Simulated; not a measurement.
# Au4Eu2B4, PBE: a self-consistent calculation at fixed positions

Program: an electronic-structure code (development build), plane waves with its own PAW datasets. The cell is a known structure type with other elements put in, at an estimated volume. It was generated, and needn't be a real material.

## Input

Lengths are in Å, energies in eV and positions fractional. Keys for the starting density, mixing and convergence are left out.

```yaml
crystal:
  lattice:
    - [4.10053244, 4.10053244, 0.0]
    - [-4.10053244, 4.10053244, 0.0]
    - [2.05026622, 2.05026622, -4.76291169]
  atoms:
    - { symbol: Au, position: [0.0, 0.75, 0.5] }
    - { symbol: Au, position: [0.5, 0.25, 0.5] }
    - { symbol: Au, position: [0.0, 0.25, 0.5] }
    - { symbol: Au, position: [0.5, 0.75, 0.5] }
    - { symbol: Eu, position: [0.0, 0.0, 0.0], spin: 7.0 }
    - { symbol: Eu, position: [0.5, 0.5, 0.0], spin: -7.0 }
    - { symbol: B, position: [0.39, 0.0, 0.22] }
    - { symbol: B, position: [0.89, 0.5, 0.22] }
    - { symbol: B, position: [0.11, 0.5, 0.78] }
    - { symbol: B, position: [0.61, 0.0, 0.78] }
kpoints:
  mp_grid: { grid: [4, 3, 4], shift: [0.0, 0.5, 0.0] }
magnetization:
  spin_polarized: true
scf:
  occupations: { method: gaussian, width: 0.0308 }
hamiltonian:
  pseudopotentials: { kind: paw }
  xc: pbe
basis:
  ecutwfc: 420
```

## Result

- Free energy: -70752.7088 eV per cell, -7075.2709 eV per atom (its zero depends on the PAW datasets)
- Energy extrapolated to zero smearing: -70752.7063 eV per cell
- Valence electrons: 122
- k-points at the start of the run: 14
- Spin: collinear
- Total spin moment of the cell: about 0.0 μB

Electrons near each atom are the smooth valence density's integral over a sphere (radii in Å: Au 1.40, Eu 1.40, B 1.15). The spheres may overlap, only waves up to 11 Å⁻¹ are summed, and the values aren't ionic charges. The spin moments are the program's own, from other spheres that don't overlap.

| Atom | Electrons | Spin moment, μB |
|---|---|---|
| Au 1 | 17.99 | 0.00 |
| Au 2 | 17.99 | 0.00 |
| Au 3 | 17.99 | 0.00 |
| Au 4 | 17.99 | 0.00 |
| Eu 5 | 14.81 | 6.59 |
| Eu 6 | 14.81 | -6.59 |
| B 7 | 2.48 | -0.01 |
| B 8 | 2.48 | 0.01 |
| B 9 | 2.48 | 0.01 |
| B 10 | 2.48 | -0.01 |

Long-wave Fourier components of the smooth valence density, as its integral over the cell times exp(-iG·r), in electrons:

| h k l | d, Å | Re | Im |
|---|---|---|---|
| 0 0 1 | 4.763 | -33.9 | 0.00 |
| 1 1 0 | 3.766 | 17.5 | 0.00 |
| 1 1 1 | 3.766 | 17.5 | 0.00 |
| 1 -1 0 | 3.766 | 17.5 | 0.00 |
| 1 -1 1 | 3.766 | 17.5 | 0.00 |
| 0 2 0 | 2.900 | -21.6 | 0.00 |
| 2 0 1 | 2.900 | -21.7 | 0.00 |
| 1 1 2 | 2.511 | 17.8 | 0.00 |
| 1 1 -1 | 2.511 | 17.8 | 0.00 |
| 1 -1 2 | 2.511 | 17.8 | 0.00 |
| 1 -1 -1 | 2.511 | 17.8 | 0.00 |
| 0 2 1 | 2.477 | 54.9 | 0.00 |
| 0 2 -1 | 2.477 | 54.9 | 0.00 |
| 2 0 0 | 2.477 | 54.9 | 0.00 |

This state isn't known to be the ground state.
